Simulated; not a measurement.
# Gd2B4Ru6, PBE: a self-consistent calculation at fixed positions

Program: an electronic-structure code (development build), plane waves with its own PAW datasets. The cell matches entry 4331424 of the Crystallography Open Database, at 0.977 times its volume per atom.

## Input

Lengths are in Å, energies in eV and positions fractional. Keys for the starting density, mixing and convergence are left out.

```yaml
crystal:
  lattice:
    - [5.45099448, 0.0, 0.0]
    - [-5.45099448, 9.44140428, 0.0]
    - [0.0, 0.0, 3.00087517]
  atoms:
    - { symbol: Gd, position: [0.0, 0.0, 0.0] }
    - { symbol: Gd, position: [0.0, 0.5, 0.0] }
    - { symbol: B, position: [0.3333, 0.33335, 0.0] }
    - { symbol: B, position: [0.3333, 0.83335, 0.0] }
    - { symbol: B, position: [0.6666, 0.16665, 0.0] }
    - { symbol: B, position: [0.6666, 0.66665, 0.0] }
    - { symbol: Ru, position: [0.5, 0.0, 0.5] }
    - { symbol: Ru, position: [0.5, 0.5, 0.5] }
    - { symbol: Ru, position: [0.5, 0.25, 0.5] }
    - { symbol: Ru, position: [0.5, 0.75, 0.5] }
    - { symbol: Ru, position: [0.0, 0.25, 0.5] }
    - { symbol: Ru, position: [0.0, 0.75, 0.5] }
kpoints:
  mp_grid: { grid: [4, 2, 6], shift: [0.0, 0.5, 0.0] }
magnetization:
  spin_polarized: true
scf:
  occupations: { method: fermi_dirac, width: 0.0104 }
hamiltonian:
  pseudopotentials: { kind: paw }
  xc: pbe
basis:
  ecutwfc: 420
```

## Result

- Free energy: -54565.5848 eV per cell, -4547.1321 eV per atom (its zero depends on the PAW datasets)
- Energy extrapolated to zero smearing: -54565.5841 eV per cell
- Valence electrons: 144
- k-points at the start of the run: 24 (the crystal's symmetry wasn't imposed)
- Spin: collinear
- Total spin moment of the cell: about 13.9 μB

Electrons near each atom are the smooth valence density's integral over a sphere (radii in Å: Gd 1.40, B 1.15, Ru 1.40). The spheres may overlap, only waves up to 11 Å⁻¹ are summed, and the values aren't ionic charges. The spin moments are the program's own, from other spheres that don't overlap.

| Atom | Electrons | Spin moment, μB |
|---|---|---|
| Gd 1 | 15.89 | 6.96 |
| Gd 2 | 15.89 | 6.96 |
| B 3 | 3.24 | 0.00 |
| B 4 | 3.24 | 0.00 |
| B 5 | 3.24 | 0.00 |
| B 6 | 3.24 | 0.00 |
| Ru 7 | 15.59 | -0.03 |
| Ru 8 | 15.59 | -0.03 |
| Ru 9 | 15.59 | -0.05 |
| Ru 10 | 15.59 | -0.05 |
| Ru 11 | 15.59 | -0.05 |
| Ru 12 | 15.59 | -0.05 |

Long-wave Fourier components of the smooth valence density, as its integral over the cell times exp(-iG·r), in electrons:

| h k l | d, Å | Re | Im |
|---|---|---|---|
| 0 2 0 | 4.721 | -2.20 | 0.00 |
| 1 0 0 | 4.721 | -2.19 | 0.00 |
| 1 -2 0 | 4.721 | -2.19 | 0.00 |
| 0 0 1 | 3.001 | -31.5 | 0.00 |
| 1 2 0 | 2.725 | 5.82 | 0.00 |
| 1 -4 0 | 2.725 | 5.82 | 0.00 |
| 2 -2 0 | 2.725 | 5.80 | 0.00 |
| 0 2 1 | 2.533 | 31.8 | 0.00 |
| 0 2 -1 | 2.533 | 31.8 | 0.00 |
| 1 0 1 | 2.533 | 31.8 | 0.00 |
| 1 0 -1 | 2.533 | 31.8 | 0.00 |
| 1 -2 1 | 2.533 | 31.8 | 0.00 |
| 1 -2 -1 | 2.533 | 31.8 | 0.00 |
| 0 4 0 | 2.360 | 58.6 | 0.00 |

This state isn't known to be the ground state.
